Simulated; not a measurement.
# Ca2Mo2O8, r2SCAN: a self-consistent calculation at fixed positions

Program: an electronic-structure code (development build), plane waves with its own PAW datasets. The cell is strained, with displaced atoms. It was generated, and needn't be a real material.

## Input

Lengths are in Å, energies in eV and positions fractional. Keys for the starting density, mixing and convergence are left out.

```yaml
crystal:
  lattice:
    - [-2.28176222, 5.3863591, 2.56622408]
    - [2.33365833, -5.37028778, 2.66058831]
    - [2.96657561, 5.6904393, -2.52090231]
  atoms:
    - { symbol: Ca, position: [0.60338087, 0.25126063, 0.85588857] }
    - { symbol: Ca, position: [0.37440279, 0.73235396, 0.13307807] }
    - { symbol: Mo, position: [0.13565736, 0.24927366, 0.37874902] }
    - { symbol: Mo, position: [0.89117355, 0.74914545, 0.61514377] }
    - { symbol: O, position: [0.17696729, 0.12461284, 0.8619174] }
    - { symbol: O, position: [0.75217426, 0.39795975, 0.5648787] }
    - { symbol: O, position: [0.82489721, 0.88451082, 0.12497736] }
    - { symbol: O, position: [0.24946471, 0.62727058, 0.4401341] }
    - { symbol: O, position: [0.05668371, 0.31754777, 0.71655834] }
    - { symbol: O, position: [0.40340006, 0.17467602, 0.21340209] }
    - { symbol: O, position: [0.94628546, 0.6617493, 0.2609188] }
    - { symbol: O, position: [0.58910601, 0.80534733, 0.78150564] }
kpoints:
  mp_grid: { grid: [4, 5, 4], shift: [0.5, 0.5, 0.5] }
magnetization:
  spin_polarized: false
scf:
  occupations: { method: fermi_dirac, width: 0.0385 }
  lower_state_search: "off"
hamiltonian:
  pseudopotentials: { kind: paw }
  xc: r2scan
basis:
  ecutwfc: 500
```

## Result

- Free energy: -18136.0029 eV per cell, -1511.3336 eV per atom (its zero depends on the PAW datasets)
- Energy extrapolated to zero smearing: -18136.0029 eV per cell
- Valence electrons: 96
- k-points at the start of the run: 40
- Spin: not polarised

Electrons near each atom are the smooth valence density's integral over a sphere (radii in Å: Ca 1.40, Mo 1.40, O 0.95). The spheres may overlap, only waves up to 11 Å⁻¹ are summed, and the values aren't ionic charges.

| Atom | Electrons |
|---|---|
| Ca 1 | 8.48 |
| Ca 2 | 8.55 |
| Mo 3 | 13.69 |
| Mo 4 | 14.35 |
| O 5 | 5.86 |
| O 6 | 6.04 |
| O 7 | 5.73 |
| O 8 | 5.83 |
| O 9 | 5.64 |
| O 10 | 5.73 |
| O 11 | 5.64 |
| O 12 | 5.65 |

Long-wave Fourier components of the smooth valence density, as its integral over the cell times exp(-iG·r), in electrons:

| h k l | d, Å | Re | Im |
|---|---|---|---|
| 1 -1 1 | 5.508 | 1.41 | 1.74 |
| 0 0 1 | 4.995 | -7.58 | 0.42 |
| 1 0 0 | 4.726 | 9.86 | -2.35 |
| 0 1 -1 | 4.714 | 8.54 | -0.20 |
| 1 -1 0 | 4.543 | 8.36 | -1.58 |
| 0 1 0 | 3.778 | -1.69 | 0.43 |
| 1 0 -1 | 3.645 | -1.66 | 0.82 |
| 1 0 1 | 3.254 | -27.2 | 0.03 |
| 1 -1 2 | 3.201 | -8.28 | 1.61 |
| 0 1 -2 | 3.161 | -27.8 | 1.00 |
| 2 -1 1 | 3.009 | -5.57 | 2.60 |
| 1 -2 2 | 2.999 | -6.94 | 1.76 |
| 1 -2 1 | 2.993 | 26.2 | -2.43 |
| 2 -1 0 | 2.931 | 28.3 | -1.19 |

This state isn't known to be the ground state.
